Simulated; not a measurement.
# Ga4Na, HSE06: a self-consistent calculation at fixed positions

Program: an electronic-structure code (development build), plane waves with its own PAW datasets. The cell is strained, with displaced atoms. It was generated, and needn't be a real material.

## Input

Lengths are in Å, energies in eV and positions fractional. Keys for the starting density, mixing and convergence are left out.

```yaml
crystal:
  lattice:
    - [0.010759, 4.372367, 0.065197]
    - [4.358638, 0.010759, -0.088617]
    - [2.30277, 2.104696, -5.705681]
  atoms:
    - { symbol: Ga, position: [0.699829, 0.237582, 0.498252] }
    - { symbol: Ga, position: [0.243531, 0.781077, 0.461379] }
    - { symbol: Na, position: [0.013785, 0.977664, 0.971951] }
    - { symbol: Ga, position: [0.339572, 0.406205, 0.280394] }
    - { symbol: Ga, position: [0.651321, 0.611914, 0.726761] }
kpoints:
  mp_grid: { grid: [3, 3, 2], shift: [0, 0, 0] }
magnetization:
  spin_polarized: false
scf:
  occupations: { method: fermi_dirac }
hamiltonian:
  pseudopotentials: { kind: paw }
  xc: hse06
basis:
  ecutwfc: 420
```

## Result

The hybrid ran on the mesh above. Its free energy and density were then corrected to a 5×5×3 mesh, by adding the change that a PBE run showed between the two meshes.

- Free energy: -16620.0238 eV per cell, -3324.0048 eV per atom (its zero depends on the PAW datasets)
- Valence electrons: 61
- k-points at the start of the run: 10
- Spin: not polarised

Electrons near each atom are the smooth valence density's integral over a sphere (radii in Å: Ga 1.40, Na 1.40). The spheres may overlap, only waves up to 11 Å⁻¹ are summed, and the values aren't ionic charges.

| Atom | Electrons |
|---|---|
| Ga 1 | 12.14 |
| Ga 2 | 12.12 |
| Na 3 | 8.18 |
| Ga 4 | 12.19 |
| Ga 5 | 12.00 |

Long-wave Fourier components of the smooth valence density, as its integral over the cell times exp(-iG·r), in electrons:

| h k l | d, Å | Re | Im |
|---|---|---|---|
| 0 0 1 | 5.689 | -18.7 | -1.40 |
| 0 1 1 | 4.125 | -3.06 | 3.06 |
| 1 0 0 | 4.122 | -7.21 | -1.50 |
| 1 0 1 | 4.039 | -7.43 | 0.69 |
| 0 1 0 | 4.013 | -6.54 | 1.80 |
| 1 1 1 | 3.094 | 7.09 | -3.87 |
| 1 -1 0 | 3.076 | 5.88 | -4.35 |
| 0 1 2 | 2.920 | 21.1 | 1.04 |
| 1 0 -1 | 2.908 | 27.1 | -0.67 |
| 0 0 2 | 2.844 | 6.09 | 7.29 |
| 1 0 2 | 2.822 | 21.8 | 2.14 |
| 0 1 -1 | 2.804 | 14.9 | 0.11 |
| 1 -1 -1 | 2.765 | 14.7 | -1.51 |
| 1 1 2 | 2.727 | 17.0 | 9.13 |

This state isn't known to be the ground state.
